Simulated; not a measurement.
# O2Sm2, PBE: a self-consistent calculation at fixed positions

Program: an electronic-structure code (development build), plane waves with its own PAW datasets. The cell is strained, with displaced atoms. It was generated, and needn't be a real material.

## Input

Lengths are in Å, energies in eV and positions fractional. Keys for the starting density, mixing and convergence are left out.

```yaml
crystal:
  lattice:
    - [-2.508975, 0.022621, 2.50607]
    - [2.543487, 0.090241, 2.540582]
    - [0.067619, 5.146774, 0.112862]
  atoms:
    - { symbol: O, position: [0.002905, 0.011394, 0.451396] }
    - { symbol: O, position: [0.518166, 0.524273, 0.935322] }
    - { symbol: Sm, position: [0.008947, 0.022035, 0.02948] }
    - { symbol: Sm, position: [0.443098, 0.4767, 0.505629] }
kpoints:
  mp_grid: { grid: [5, 5, 4], shift: [0.0, 0.5, 0.5] }
magnetization:
  spin_polarized: false
scf:
  occupations: { method: fermi_dirac }
  lower_state_search: "off"
hamiltonian:
  pseudopotentials: { kind: paw }
  xc: pbe
basis:
  ecutwfc: 420
```

## Result

- Free energy: -17621.0072 eV per cell, -4405.2518 eV per atom (its zero depends on the PAW datasets)
- Energy extrapolated to zero smearing: -17620.3552 eV per cell
- Valence electrons: 44
- k-points at the start of the run: 50
- Spin: not polarised

Electrons near each atom are the smooth valence density's integral over a sphere (radii in Å: O 0.95, Sm 1.40). The spheres may overlap, only waves up to 11 Å⁻¹ are summed, and the values aren't ionic charges.

| Atom | Electrons |
|---|---|
| O 1 | 5.66 |
| O 2 | 5.62 |
| Sm 3 | 13.89 |
| Sm 4 | 13.89 |

Long-wave Fourier components of the smooth valence density, as its integral over the cell times exp(-iG·r), in electrons:

| h k l | d, Å | Re | Im |
|---|---|---|---|
| 0 0 1 | 5.142 | -0.39 | -1.38 |
| 0 1 0 | 3.592 | 0.05 | -2.50 |
| 1 0 0 | 3.546 | 0.65 | -3.65 |
| 0 1 1 | 3.016 | 8.25 | -4.00 |
| 1 0 1 | 2.937 | 7.87 | -1.88 |
| 1 0 -1 | 2.902 | 8.21 | 7.91 |
| 0 1 -1 | 2.878 | 8.83 | 5.84 |
| 0 0 2 | 2.571 | 20.3 | 2.06 |
| 1 -1 0 | 2.525 | 22.2 | 2.47 |
| 1 1 0 | 2.521 | 21.1 | 0.69 |
| 1 1 1 | 2.304 | 0.29 | -5.52 |
| 1 -1 -1 | 2.291 | -0.18 | -0.29 |
| 1 -1 1 | 2.244 | -0.07 | -1.42 |
| 1 1 -1 | 2.225 | 0.34 | -4.01 |

This state isn't known to be the ground state.
